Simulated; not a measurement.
# Os4Sb4Se4, PBE: a self-consistent calculation at fixed positions

Program: an electronic-structure code (development build), plane waves with its own PAW datasets. The cell is a known structure type with other elements put in, then strained and with its atoms displaced. It was generated, and needn't be a real material.

## Input

Lengths are in Å, energies in eV and positions fractional. Keys for the starting density, mixing and convergence are left out.

```yaml
crystal:
  lattice:
    - [6.189745, -0.053126, 0.038005]
    - [-0.053126, 6.088275, -0.012487]
    - [0.038005, -0.012487, 6.28743]
  atoms:
    - { symbol: Os, position: [0.992618, 0.990756, 0.986535] }
    - { symbol: Os, position: [0.503563, 0.001756, 0.502752] }
    - { symbol: Os, position: [0.5001, 0.493289, 0.993908] }
    - { symbol: Os, position: [0.99543, 0.501269, 0.522689] }
    - { symbol: Sb, position: [0.623635, 0.623516, 0.6127] }
    - { symbol: Sb, position: [0.868134, 0.35073, 0.132097] }
    - { symbol: Sb, position: [0.111097, 0.885096, 0.375172] }
    - { symbol: Sb, position: [0.357115, 0.12667, 0.874448] }
    - { symbol: Se, position: [0.384286, 0.362433, 0.38762] }
    - { symbol: Se, position: [0.122989, 0.624161, 0.901197] }
    - { symbol: Se, position: [0.878821, 0.133233, 0.612969] }
    - { symbol: Se, position: [0.617845, 0.871527, 0.140131] }
kpoints:
  mp_grid: { grid: [3, 3, 3], shift: [0.5, 0.0, 0.5] }
magnetization:
  spin_polarized: false
scf:
  occupations: { method: gaussian, width: 0.1191 }
  lower_state_search: "off"
hamiltonian:
  pseudopotentials: { kind: paw }
  xc: pbe
basis:
  ecutwfc: 420
```

## Result

- Free energy: -93350.1676 eV per cell, -7779.1806 eV per atom (its zero depends on the PAW datasets)
- Energy extrapolated to zero smearing: -93350.1276 eV per cell
- Valence electrons: 188
- k-points at the start of the run: 14
- Spin: not polarised

Electrons near each atom are the smooth valence density's integral over a sphere (radii in Å: Os 1.40, Sb 1.40, Se 1.40). The spheres may overlap, only waves up to 11 Å⁻¹ are summed, and the values aren't ionic charges.

| Atom | Electrons |
|---|---|
| Os 1 | 15.14 |
| Os 2 | 15.10 |
| Os 3 | 15.00 |
| Os 4 | 15.03 |
| Sb 5 | 13.43 |
| Sb 6 | 13.30 |
| Sb 7 | 13.31 |
| Sb 8 | 13.37 |
| Se 9 | 15.21 |
| Se 10 | 15.23 |
| Se 11 | 15.32 |
| Se 12 | 15.17 |

Long-wave Fourier components of the smooth valence density, as its integral over the cell times exp(-iG·r), in electrons:

| h k l | d, Å | Re | Im |
|---|---|---|---|
| 0 0 1 | 6.287 | -2.06 | 0.16 |
| 1 0 0 | 6.189 | 0.67 | 1.55 |
| 0 1 0 | 6.088 | 1.84 | -2.97 |
| 1 0 1 | 4.437 | 4.62 | 1.67 |
| 1 0 -1 | 4.384 | -0.62 | -8.88 |
| 0 1 -1 | 4.382 | -1.82 | 8.11 |
| 1 -1 0 | 4.378 | 2.37 | 1.91 |
| 0 1 1 | 4.365 | -0.06 | 2.47 |
| 1 1 0 | 4.303 | 1.83 | 2.76 |
| 1 -1 1 | 3.612 | 10.7 | -1.16 |
| 1 -1 -1 | 3.574 | 7.82 | 1.54 |
| 1 1 1 | 3.560 | 13.6 | 3.44 |
| 1 1 -1 | 3.542 | 11.8 | 1.14 |
| 0 0 2 | 3.143 | 43.2 | -0.98 |

This state isn't known to be the ground state.
